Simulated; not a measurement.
# O2Ho2Se, LDA: a self-consistent calculation at fixed positions

Program: an electronic-structure code (development build), plane waves with its own PAW datasets. The cell is a known structure type with other elements put in, at an estimated volume. It was generated, and needn't be a real material.

## Input

Lengths are in Å, energies in eV and positions fractional. Keys for the starting density, mixing and convergence are left out.

```yaml
crystal:
  lattice:
    - [3.7912352, 0.0, 0.0]
    - [-1.8956181, 3.28330732, 0.0]
    - [0.0, 0.0, 6.74164049]
  atoms:
    - { symbol: O, position: [0.3333, 0.6667, 0.62] }
    - { symbol: O, position: [0.6667, 0.3333, 0.38] }
    - { symbol: Ho, position: [0.3333, 0.6667, 0.29], spin: 4, spin_axis: [0.44721, 0.0, 0.89443] }
    - { symbol: Ho, position: [0.6667, 0.3333, 0.71], spin: 4, spin_axis: [0.44721, 0.0, -0.89443] }
    - { symbol: Se, position: [0.0, 0.0, 0.0] }
kpoints:
  mp_grid: { grid: [6, 6, 3], shift: [0.0, 0.0, 0.0] }
magnetization:
  noncollinear: true
  spin_orbit: false
scf:
  occupations: { method: fermi_dirac }
hamiltonian:
  pseudopotentials: { kind: paw }
  xc: lda
basis:
  ecutwfc: 420
```

## Result

- Free energy: -28702.6678 eV per cell, -5740.5336 eV per atom (its zero depends on the PAW datasets)
- Energy extrapolated to zero smearing: -28702.3046 eV per cell
- Valence electrons: 70
- k-points at the start of the run: 34
- Spin: spinor wavefunctions
- Total spin moment of the cell: about (8.0, 0.0, 0.0) μB

Electrons near each atom are the smooth valence density's integral over a sphere (radii in Å: O 0.95, Ho 1.40, Se 1.40). The spheres may overlap, only waves up to 11 Å⁻¹ are summed, and the values aren't ionic charges. The spin moments are the program's own, under a smooth weight round each atom that overlaps its neighbours', so an atom can show some of a neighbour's spin and they needn't add up to the total.

| Atom | Electrons | Spin moment (x, y, z), μB |
|---|---|---|
| O 1 | 5.69 | 0.21, 0.00, 0.00 |
| O 2 | 5.69 | 0.21, 0.00, 0.00 |
| Ho 3 | 19.03 | 3.71, 0.00, 0.00 |
| Ho 4 | 19.03 | 3.71, 0.00, 0.00 |
| Se 5 | 15.19 | 0.10, 0.00, 0.00 |

Long-wave Fourier components of the smooth valence density, as its integral over the cell times exp(-iG·r), in electrons:

| h k l | d, Å | Re | Im |
|---|---|---|---|
| 0 0 1 | 6.742 | -2.93 | 0.00 |
| 0 0 2 | 3.371 | -13.1 | 0.00 |
| 1 0 0 | 3.283 | -7.55 | 0.00 |
| 0 1 0 | 3.283 | -7.55 | 0.00 |
| 1 -1 0 | 3.283 | -7.57 | 0.00 |
| 1 0 1 | 2.952 | 0.39 | 0.00 |
| 1 0 -1 | 2.952 | 34.5 | 0.00 |
| 0 1 1 | 2.952 | 34.5 | 0.00 |
| 0 1 -1 | 2.952 | 0.39 | 0.00 |
| 1 -1 1 | 2.952 | 34.5 | 0.00 |
| 1 -1 -1 | 2.952 | 0.41 | 0.00 |
| 1 0 2 | 2.352 | 21.4 | 0.00 |
| 1 0 -2 | 2.352 | 15.6 | 0.00 |
| 0 1 2 | 2.352 | 15.6 | 0.00 |

This state isn't known to be the ground state. An open f shell has many self-consistent states, and a run often ends in a higher one.
